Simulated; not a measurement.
# EuRh2Ge2, a composed functional: a self-consistent calculation at fixed positions

Program: an electronic-structure code (development build), plane waves with its own PAW datasets. The cell is a known structure type with other elements put in, at an estimated volume. It was generated, and needn't be a real material.

## Input

Lengths are in Å, energies in eV and positions fractional. Keys for the starting density, mixing and convergence are left out.

```yaml
crystal:
  lattice:
    - [0.0, 4.212331, 0.0]
    - [4.212331, 0.0, 0.0]
    - [2.106166, 2.106166, -5.255525]
  atoms:
    - { symbol: Eu, position: [0.0, 0.0, 0.0] }
    - { symbol: Rh, position: [0.75, 0.25, 0.5] }
    - { symbol: Rh, position: [0.25, 0.75, 0.5] }
    - { symbol: Ge, position: [0.3755, 0.3755, 0.249] }
    - { symbol: Ge, position: [0.6245, 0.6245, 0.751] }
kpoints:
  mp_grid: { grid: [5, 5, 4], shift: [0.0, 0.0, 0.0] }
magnetization:
  spin_polarized: false
scf:
  occupations: { method: fermi_dirac }
  lower_state_search: standard
hamiltonian:
  pseudopotentials: { kind: paw }
  xc: { exchange: r2scan, correlation: pbe }
basis:
  ecutwfc: 500
```

## Result

- Free energy: -30210.5041 eV per cell, -6042.1008 eV per atom (its zero depends on the PAW datasets)
- Energy extrapolated to zero smearing: -30210.4382 eV per cell
- Valence electrons: 79
- k-points at the start of the run: 33
- Spin: not polarised

Electrons near each atom are the smooth valence density's integral over a sphere (radii in Å: Eu 1.40, Rh 1.40, Ge 1.40). The spheres may overlap, only waves up to 11 Å⁻¹ are summed, and the values aren't ionic charges.

| Atom | Electrons |
|---|---|
| Eu 1 | 14.62 |
| Rh 2 | 16.42 |
| Rh 3 | 16.42 |
| Ge 4 | 13.30 |
| Ge 5 | 13.30 |

Long-wave Fourier components of the smooth valence density, as its integral over the cell times exp(-iG·r), in electrons:

| h k l | d, Å | Re | Im |
|---|---|---|---|
| 0 0 1 | 5.255 | -15.3 | 0.00 |
| 0 1 0 | 3.910 | -3.95 | 0.00 |
| 0 1 1 | 3.910 | -3.95 | 0.00 |
| 1 0 0 | 3.910 | -3.95 | 0.00 |
| 1 0 1 | 3.910 | -3.95 | 0.00 |
| 1 1 1 | 2.979 | 7.37 | 0.00 |
| 1 -1 0 | 2.979 | 7.37 | 0.00 |
| 1 0 -1 | 2.694 | 21.3 | 0.00 |
| 0 1 2 | 2.694 | 21.3 | 0.00 |
| 0 1 -1 | 2.694 | 21.3 | 0.00 |
| 1 0 2 | 2.694 | 21.3 | 0.00 |
| 0 0 2 | 2.628 | 9.27 | 0.00 |
| 1 1 0 | 2.591 | 27.0 | 0.00 |
| 1 1 2 | 2.591 | 27.0 | 0.00 |

This state isn't known to be the ground state.
